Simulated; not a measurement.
# Cs2Sb2Zn2Te6, r2SCAN: a self-consistent calculation at fixed positions

Program: an electronic-structure code (development build), plane waves with its own PAW datasets. The cell is a known structure type with other elements put in, at an estimated volume. It was generated, and needn't be a real material.

## Input

Lengths are in Å, energies in eV and positions fractional. Keys for the starting density, mixing and convergence are left out.

```yaml
crystal:
  lattice:
    - [4.368671, 0.0, 0.0]
    - [2.184335, -8.228885, 0.0]
    - [0.0, 0.0, -11.459354]
  atoms:
    - { symbol: Cs, position: [0.25203, 0.49594, 0.75] }
    - { symbol: Cs, position: [0.74797, 0.50406, 0.25] }
    - { symbol: Sb, position: [0.0, 0.0, 0.5] }
    - { symbol: Sb, position: [0.0, 0.0, 0.0] }
    - { symbol: Zn, position: [0.45912, 0.08176, 0.25] }
    - { symbol: Zn, position: [0.54088, 0.91824, 0.75] }
    - { symbol: Te, position: [0.06366, 0.87268, 0.25] }
    - { symbol: Te, position: [0.93634, 0.12732, 0.75] }
    - { symbol: Te, position: [0.377, 0.246, 0.45543] }
    - { symbol: Te, position: [0.623, 0.754, 0.95543] }
    - { symbol: Te, position: [0.623, 0.754, 0.54457] }
    - { symbol: Te, position: [0.377, 0.246, 0.04457] }
kpoints:
  mp_grid: { grid: [4, 3, 2], shift: [0.5, 0.5, 0.5] }
magnetization:
  spin_polarized: false
scf:
  occupations: { method: fermi_dirac, width: 0.0457 }
  lower_state_search: "off"
hamiltonian:
  pseudopotentials: { kind: paw }
  xc: r2scan
basis:
  ecutwfc: 500
```

## Result

- Free energy: -72997.7642 eV per cell, -6083.1470 eV per atom (its zero depends on the PAW datasets)
- Energy extrapolated to zero smearing: -72997.7642 eV per cell
- Valence electrons: 168
- k-points at the start of the run: 6
- Spin: not polarised

Electrons near each atom are the smooth valence density's integral over a sphere (radii in Å: Cs 1.40, Sb 1.40, Zn 1.40, Te 1.40). The spheres may overlap, only waves up to 11 Å⁻¹ are summed, and the values aren't ionic charges.

| Atom | Electrons |
|---|---|
| Cs 1 | 6.70 |
| Cs 2 | 6.70 |
| Sb 3 | 12.93 |
| Sb 4 | 12.93 |
| Zn 5 | 11.12 |
| Zn 6 | 11.12 |
| Te 7 | 14.14 |
| Te 8 | 14.14 |
| Te 9 | 14.14 |
| Te 10 | 14.14 |
| Te 11 | 14.14 |
| Te 12 | 14.14 |

Long-wave Fourier components of the smooth valence density, as its integral over the cell times exp(-iG·r), in electrons:

| h k l | d, Å | Re | Im |
|---|---|---|---|
| 0 1 0 | 8.229 | 54.0 | 0.00 |
| 0 1 1 | 6.684 | -5.82 | 0.00 |
| 0 1 -1 | 6.684 | 5.82 | 0.00 |
| 0 0 2 | 5.730 | 10.1 | 0.00 |
| 1 0 0 | 4.222 | -9.32 | 0.00 |
| 1 1 0 | 4.222 | -9.32 | 0.00 |
| 0 2 0 | 4.114 | -6.55 | 0.00 |
| 1 0 1 | 3.962 | -13.6 | 0.00 |
| 1 0 -1 | 3.962 | 13.6 | 0.00 |
| 1 1 1 | 3.962 | 13.6 | 0.00 |
| 1 1 -1 | 3.962 | -13.6 | 0.00 |
| 0 2 1 | 3.872 | 5.47 | 0.00 |
| 0 2 -1 | 3.872 | -5.47 | 0.00 |
| 0 1 3 | 3.465 | -38.0 | 0.00 |

This state isn't known to be the ground state.
